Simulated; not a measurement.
# Na2Ge2Au2, PBE: a self-consistent calculation at fixed positions

Program: an electronic-structure code (development build), plane waves with its own PAW datasets. The cell is strained, with displaced atoms. It was generated, and needn't be a real material.

## Input

Lengths are in Å, energies in eV and positions fractional. Keys for the starting density, mixing and convergence are left out.

```yaml
crystal:
  lattice:
    - [-2.205182, 3.642341, 3.770264]
    - [4.422458, 0.00347, 0.003766]
    - [2.210862, 3.616961, -3.742535]
  atoms:
    - { symbol: Na, position: [0.638971, 0.696574, 0.388605] }
    - { symbol: Na, position: [0.24927, 0.70859, 0.83565] }
    - { symbol: Ge, position: [0.604374, 0.413692, 0.039728] }
    - { symbol: Ge, position: [0.062408, 0.374683, 0.360653] }
    - { symbol: Au, position: [0.199725, 0.056509, 0.193204] }
    - { symbol: Au, position: [0.754038, 0.014972, 0.767961] }
kpoints:
  mp_grid: { grid: [4, 5, 4], shift: [0.0, 0.0, 0.5] }
magnetization:
  spin_polarized: false
scf:
  occupations: { method: fermi_dirac }
  lower_state_search: "off"
hamiltonian:
  pseudopotentials: { kind: paw }
  xc: pbe
basis:
  ecutwfc: 420
```

## Result

- Free energy: -37861.6219 eV per cell, -6310.2703 eV per atom (its zero depends on the PAW datasets)
- Energy extrapolated to zero smearing: -37861.5873 eV per cell
- Valence electrons: 84
- k-points at the start of the run: 40
- Spin: not polarised

Electrons near each atom are the smooth valence density's integral over a sphere (radii in Å: Na 1.40, Ge 1.40, Au 1.40). The spheres may overlap, only waves up to 11 Å⁻¹ are summed, and the values aren't ionic charges.

| Atom | Electrons |
|---|---|
| Na 1 | 8.41 |
| Na 2 | 8.47 |
| Ge 3 | 13.14 |
| Ge 4 | 13.00 |
| Au 5 | 18.07 |
| Au 6 | 17.90 |

Long-wave Fourier components of the smooth valence density, as its integral over the cell times exp(-iG·r), in electrons:

| h k l | d, Å | Re | Im |
|---|---|---|---|
| 1 0 0 | 5.242 | 1.95 | 1.74 |
| 0 0 1 | 5.202 | 9.40 | -9.66 |
| 0 1 0 | 3.814 | 5.74 | -5.60 |
| 1 -1 -1 | 3.809 | 19.4 | -2.28 |
| 0 1 1 | 3.779 | -9.29 | 5.70 |
| 1 -1 0 | 3.774 | 7.19 | 7.35 |
| 1 0 -1 | 3.758 | 8.20 | 4.28 |
| 1 0 1 | 3.630 | -26.8 | -8.04 |
| 1 1 0 | 2.672 | 4.17 | -8.27 |
| 2 -1 -1 | 2.666 | 6.16 | 0.96 |
| 0 1 -1 | 2.660 | 11.8 | -11.1 |
| 1 -1 -2 | 2.658 | 26.5 | -4.26 |
| 1 1 1 | 2.636 | -8.15 | 16.7 |
| 2 -1 0 | 2.631 | -17.3 | 17.6 |

This state isn't known to be the ground state.
